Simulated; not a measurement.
# PbS3Co, a composed functional: a self-consistent calculation at fixed positions

Program: an electronic-structure code (development build), plane waves with its own PAW datasets. The cell is a known structure type with other elements put in, at an estimated volume. It was generated, and needn't be a real material.

## Input

Lengths are in Å, energies in eV and positions fractional. Keys for the starting density, mixing and convergence are left out.

```yaml
crystal:
  lattice:
    - [3.363915, 3.367912, 0.0]
    - [3.363915, -3.367912, 0.0]
    - [0.0, 0.0, -4.722045]
  atoms:
    - { symbol: Pb, position: [0.0, 0.0, 0.0], spin: 0.0 }
    - { symbol: S, position: [0.482, 0.038, 0.5], spin: 0.0 }
    - { symbol: S, position: [0.962, 0.518, 0.5], spin: 0.0 }
    - { symbol: S, position: [0.48, 0.52, 0.0], spin: 0.0 }
    - { symbol: Co, position: [0.469, 0.531, 0.5], spin: 3.0 }
kpoints:
  mp_grid: { grid: [4, 4, 4], shift: [0, 0, 0] }
magnetization:
  spin_polarized: true
scf:
  occupations: { method: fermi_dirac }
hamiltonian:
  pseudopotentials: { kind: paw }
  xc: { preset: r2scan0, exx: 0.247 }
basis:
  ecutwfc: 500
```

## Result

- Free energy: -19764.1287 eV per cell, -3952.8257 eV per atom (its zero depends on the PAW datasets)
- Energy extrapolated to zero smearing: -19764.1210 eV per cell
- Valence electrons: 49
- k-points at the start of the run: 21
- Spin: collinear
- Total spin moment of the cell: about 1.1 μB

Electrons near each atom are the smooth valence density's integral over a sphere (radii in Å: Pb 1.40, S 1.32, Co 1.39). The spheres may overlap, only waves up to 11 Å⁻¹ are summed, and the values aren't ionic charges. The spin moments are the program's own, from other spheres that don't overlap.

| Atom | Electrons | Spin moment, μB |
|---|---|---|
| Pb 1 | 11.65 | 0.04 |
| S 2 | 5.24 | -0.40 |
| S 3 | 5.25 | -0.30 |
| S 4 | 5.26 | -0.31 |
| Co 5 | 16.47 | 2.38 |

Long-wave Fourier components of the smooth valence density, as its integral over the cell times exp(-iG·r), in electrons:

| h k l | d, Å | Re | Im |
|---|---|---|---|
| 0 1 0 | 4.760 | -8.46 | 2.85 |
| 1 0 0 | 4.760 | -8.42 | -2.84 |
| 0 0 1 | 4.722 | -8.63 | 0.00 |
| 1 -1 0 | 3.368 | 17.4 | 3.57 |
| 1 1 0 | 3.364 | 18.2 | 0.00 |
| 0 1 1 | 3.352 | 17.9 | -1.75 |
| 0 1 -1 | 3.352 | 17.9 | -1.74 |
| 1 0 1 | 3.352 | 17.9 | 1.75 |
| 1 0 -1 | 3.352 | 17.9 | 1.74 |
| 1 -1 1 | 2.742 | 1.99 | -2.42 |
| 1 -1 -1 | 2.742 | 1.98 | -2.42 |
| 1 1 1 | 2.740 | 1.38 | 0.00 |
| 1 1 -1 | 2.740 | 1.41 | 0.00 |
| 0 2 0 | 2.380 | 20.0 | -5.56 |

This state isn't known to be the ground state. A hybrid can settle in a wrong state on a partly filled d or f shell, so these values are doubtful.
